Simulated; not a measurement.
# MgF5Al, PBE: a self-consistent calculation at fixed positions

Program: an electronic-structure code (development build), plane waves with its own PAW datasets. The cell is a crystal's, with a point defect. It was generated, and needn't be a real material.

## Input

Lengths are in Å, energies in eV and positions fractional. Keys for the starting density, mixing and convergence are left out.

```yaml
crystal:
  lattice:
    - [0.003806, -0.023001, 3.466715]
    - [3.533299, -2.980974, 1.757137]
    - [3.50591, 2.952981, -1.749329]
  atoms:
    - { symbol: Mg, position: [0.982101, 0.993358, 0.014503] }
    - { symbol: F, position: [0.958235, 0.50733, 0.499669] }
    - { symbol: F, position: [0.021437, 0.723325, 0.773738] }
    - { symbol: F, position: [0.996987, 0.25325, 0.267165] }
    - { symbol: F, position: [0.548165, 0.467389, 0.520303] }
    - { symbol: F, position: [0.691741, 0.78979, 0.208133] }
    - { symbol: Al, position: [0.282822, 0.206681, 0.786279] }
kpoints:
  mp_grid: { grid: [6, 4, 4], shift: [0.5, 0.5, 0.0] }
magnetization:
  spin_polarized: false
scf:
  occupations: { method: fermi_dirac }
  lower_state_search: "off"
hamiltonian:
  pseudopotentials: { kind: paw }
  xc: pbe
basis:
  ecutwfc: 420
```

## Result

- Free energy: -6490.8073 eV per cell, -927.2582 eV per atom (its zero depends on the PAW datasets)
- Energy extrapolated to zero smearing: -6490.7490 eV per cell
- Valence electrons: 48
- k-points at the start of the run: 48
- Spin: not polarised

Electrons near each atom are the smooth valence density's integral over a sphere (radii in Å: Mg 1.40, F 0.96, Al 1.40). The spheres may overlap, only waves up to 11 Å⁻¹ are summed, and the values aren't ionic charges.

| Atom | Electrons |
|---|---|
| Mg 1 | 10.55 |
| F 2 | 6.88 |
| F 3 | 6.76 |
| F 4 | 6.76 |
| F 5 | 6.68 |
| F 6 | 6.73 |
| Al 7 | 2.70 |

Long-wave Fourier components of the smooth valence density, as its integral over the cell times exp(-iG·r), in electrons:

| h k l | d, Å | Re | Im |
|---|---|---|---|
| 0 1 0 | 4.544 | -3.22 | 4.18 |
| 0 0 1 | 4.509 | -1.83 | -4.86 |
| 0 1 1 | 3.519 | 13.9 | 0.57 |
| 1 1 0 | 3.112 | 1.09 | -1.18 |
| 1 0 -1 | 3.107 | 0.59 | -1.46 |
| 1 1 -1 | 3.008 | 16.6 | -0.87 |
| 1 0 0 | 2.973 | 15.7 | 7.86 |
| 0 1 -1 | 2.955 | 22.9 | 7.12 |
| 1 2 0 | 2.293 | -3.66 | -3.78 |
| 1 0 -2 | 2.280 | -3.89 | -3.05 |
| 1 -1 -1 | 2.273 | -4.38 | 8.15 |
| 0 2 0 | 2.272 | 1.85 | 2.72 |
| 1 1 1 | 2.269 | -4.52 | 7.44 |
| 0 0 2 | 2.254 | 2.15 | -2.19 |

This state isn't known to be the ground state.
